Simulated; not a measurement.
# MnF6Cd2Cl4Os, PBE: a self-consistent calculation at fixed positions

Program: an electronic-structure code (development build), plane waves with its own PAW datasets. The cell is a stack of two films. It was generated, and needn't be a real material.

## Input

Lengths are in Å, energies in eV and positions fractional. Keys for the starting density, mixing and convergence are left out.

```yaml
crystal:
  lattice:
    - [3.85456, -0.042351, -0.081012]
    - [0.060406, -5.530316, -0.243393]
    - [-0.219898, 0.463198, 10.875614]
  atoms:
    - { symbol: Mn, position: [0.006406, 0.267718, 0.220132] }
    - { symbol: F, position: [0.240686, 0.280557, 0.373328] }
    - { symbol: F, position: [0.272092, 0.530854, 0.169402] }
    - { symbol: F, position: [0.262395, 0.022851, 0.169041] }
    - { symbol: F, position: [0.794335, 0.515135, 0.310778] }
    - { symbol: F, position: [0.777344, 0.059944, 0.318813] }
    - { symbol: F, position: [0.822301, 0.252214, 0.070326] }
    - { symbol: Cd, position: [0.31703, 0.77861, 0.394222] }
    - { symbol: Cd, position: [0.700098, 0.799981, 0.087724] }
    - { symbol: Cl, position: [0.003119, 0.833214, 0.836818] }
    - { symbol: Cl, position: [0.027182, 0.180289, 0.635357] }
    - { symbol: Os, position: [0.535323, 0.005592, 0.739367] }
    - { symbol: Cl, position: [0.503587, 0.299998, 0.876328] }
    - { symbol: Cl, position: [0.516407, 0.739621, 0.613188] }
kpoints:
  mp_grid: { grid: [5, 3, 2], shift: [0.5, 0.0, 0.0] }
magnetization:
  spin_polarized: false
scf:
  occupations: { method: fermi_dirac }
  lower_state_search: "off"
hamiltonian:
  pseudopotentials: { kind: paw }
  xc: pbe
basis:
  ecutwfc: 420
```

## Result

- Free energy: -40957.5266 eV per cell, -2925.5376 eV per atom (its zero depends on the PAW datasets)
- Energy extrapolated to zero smearing: -40957.2802 eV per cell
- Valence electrons: 141
- k-points at the start of the run: 16
- Spin: not polarised

Electrons near each atom are the smooth valence density's integral over a sphere (radii in Å: Mn 1.40, F 0.96, Cd 1.40, Cl 1.28, Os 1.40). The spheres may overlap, only waves up to 11 Å⁻¹ are summed, and the values aren't ionic charges.

| Atom | Electrons |
|---|---|
| Mn 1 | 16.62 |
| F 2 | 6.69 |
| F 3 | 6.68 |
| F 4 | 6.78 |
| F 5 | 6.72 |
| F 6 | 6.68 |
| F 7 | 6.73 |
| Cd 8 | 18.41 |
| Cd 9 | 18.40 |
| Cl 10 | 6.30 |
| Cl 11 | 6.22 |
| Os 12 | 15.59 |
| Cl 13 | 6.42 |
| Cl 14 | 6.83 |

Long-wave Fourier components of the smooth valence density, as its integral over the cell times exp(-iG·r), in electrons:

| h k l | d, Å | Re | Im |
|---|---|---|---|
| 0 0 1 | 10.838 | 4.31 | -33.8 |
| 0 1 0 | 5.514 | 21.5 | 5.50 |
| 0 0 2 | 5.419 | -27.4 | -5.62 |
| 0 1 -1 | 5.094 | 2.69 | -17.9 |
| 0 1 1 | 4.753 | -1.56 | 8.92 |
| 0 1 -2 | 4.042 | -6.19 | 22.8 |
| 1 0 0 | 3.852 | -5.85 | 1.41 |
| 0 1 2 | 3.709 | -8.95 | 12.9 |
| 1 0 -1 | 3.676 | 8.94 | 38.5 |
| 0 0 3 | 3.613 | 4.61 | -25.1 |
| 1 0 1 | 3.584 | -1.37 | 4.55 |
| 1 0 -2 | 3.200 | -22.3 | 6.57 |
| 1 1 0 | 3.187 | -8.41 | -18.8 |
| 0 1 -3 | 3.148 | -23.7 | 18.1 |

This state isn't known to be the ground state.
